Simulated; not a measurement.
# Bi8Se6, a composed functional: a self-consistent calculation at fixed positions

Program: an electronic-structure code (development build), plane waves with its own PAW datasets. The cell is a slab in vacuum. It was generated, and needn't be a real material.

## Input

Lengths are in Å, energies in eV and positions fractional. Keys for the starting density, mixing and convergence are left out.

```yaml
crystal:
  lattice:
    - [4.355707, 0.0, 0.0]
    - [-1.416657, -16.5214, 0.0]
    - [0.0, 0.0, 16.04214]
  atoms:
    - { symbol: Bi, position: [0.027876, 0.625982, 0.10057] }
    - { symbol: Bi, position: [0.600993, 0.780187, 0.30051] }
    - { symbol: Bi, position: [0.490929, 0.497261, 0.085876] }
    - { symbol: Bi, position: [0.077584, 0.63842, 0.299259] }
    - { symbol: Bi, position: [0.29121, 0.210442, 0.092314] }
    - { symbol: Bi, position: [0.936356, 0.34999, 0.29222] }
    - { symbol: Bi, position: [0.237685, 0.926795, 0.106527] }
    - { symbol: Bi, position: [0.79118, 0.058572, 0.289476] }
    - { symbol: Se, position: [0.642125, 0.804203, 0.080089] }
    - { symbol: Se, position: [0.172507, 0.945938, 0.261992] }
    - { symbol: Se, position: [0.882469, 0.330507, 0.115018] }
    - { symbol: Se, position: [0.493466, 0.459584, 0.300568] }
    - { symbol: Se, position: [0.822568, 0.063279, 0.108021] }
    - { symbol: Se, position: [0.384496, 0.203176, 0.302295] }
kpoints:
  mp_grid: { grid: [4, 1, 1], shift: [0.0, 0.5, 0.0] }
magnetization:
  spin_polarized: false
scf:
  occupations: { method: fermi_dirac }
  lower_state_search: "off"
hamiltonian:
  pseudopotentials: { kind: paw }
  xc: { exchange: r2scan, correlation: pbe }
basis:
  ecutwfc: 500
```

## Result

- Free energy: -132137.9363 eV per cell, -9438.4240 eV per atom (its zero depends on the PAW datasets)
- Energy extrapolated to zero smearing: -132137.8304 eV per cell
- Valence electrons: 216
- k-points at the start of the run: 3
- Spin: not polarised

Electrons near each atom are the smooth valence density's integral over a sphere (radii in Å: Bi 1.40, Se 1.40). The spheres may overlap, only waves up to 11 Å⁻¹ are summed, and the values aren't ionic charges.

| Atom | Electrons |
|---|---|
| Bi 1 | 12.73 |
| Bi 2 | 12.65 |
| Bi 3 | 12.69 |
| Bi 4 | 12.70 |
| Bi 5 | 12.54 |
| Bi 6 | 12.56 |
| Bi 7 | 12.66 |
| Bi 8 | 12.59 |
| Se 9 | 14.83 |
| Se 10 | 15.15 |
| Se 11 | 14.92 |
| Se 12 | 14.91 |
| Se 13 | 14.93 |
| Se 14 | 14.84 |

Long-wave Fourier components of the smooth valence density, as its integral over the cell times exp(-iG·r), in electrons:

| h k l | d, Å | Re | Im |
|---|---|---|---|
| 0 1 0 | 16.521 | 6.42 | -7.86 |
| 0 0 1 | 16.042 | 58.2 | -163 |
| 0 1 1 | 11.509 | -2.76 | -4.58 |
| 0 1 -1 | 11.509 | 14.2 | 7.87 |
| 0 2 0 | 8.261 | 3.67 | 6.50 |
| 0 0 2 | 8.021 | -52.2 | -43.2 |
| 0 2 1 | 7.344 | 7.73 | -1.70 |
| 0 2 -1 | 7.344 | -3.61 | 8.03 |
| 0 1 2 | 7.216 | -4.87 | -2.02 |
| 0 1 -2 | 7.216 | -5.60 | 17.4 |
| 0 2 2 | 5.755 | -2.85 | -8.87 |
| 0 2 -2 | 5.755 | -11.1 | 0.68 |
| 0 3 0 | 5.507 | 4.71 | 1.33 |
| 0 0 3 | 5.347 | 37.2 | -23.0 |

This state isn't known to be the ground state.
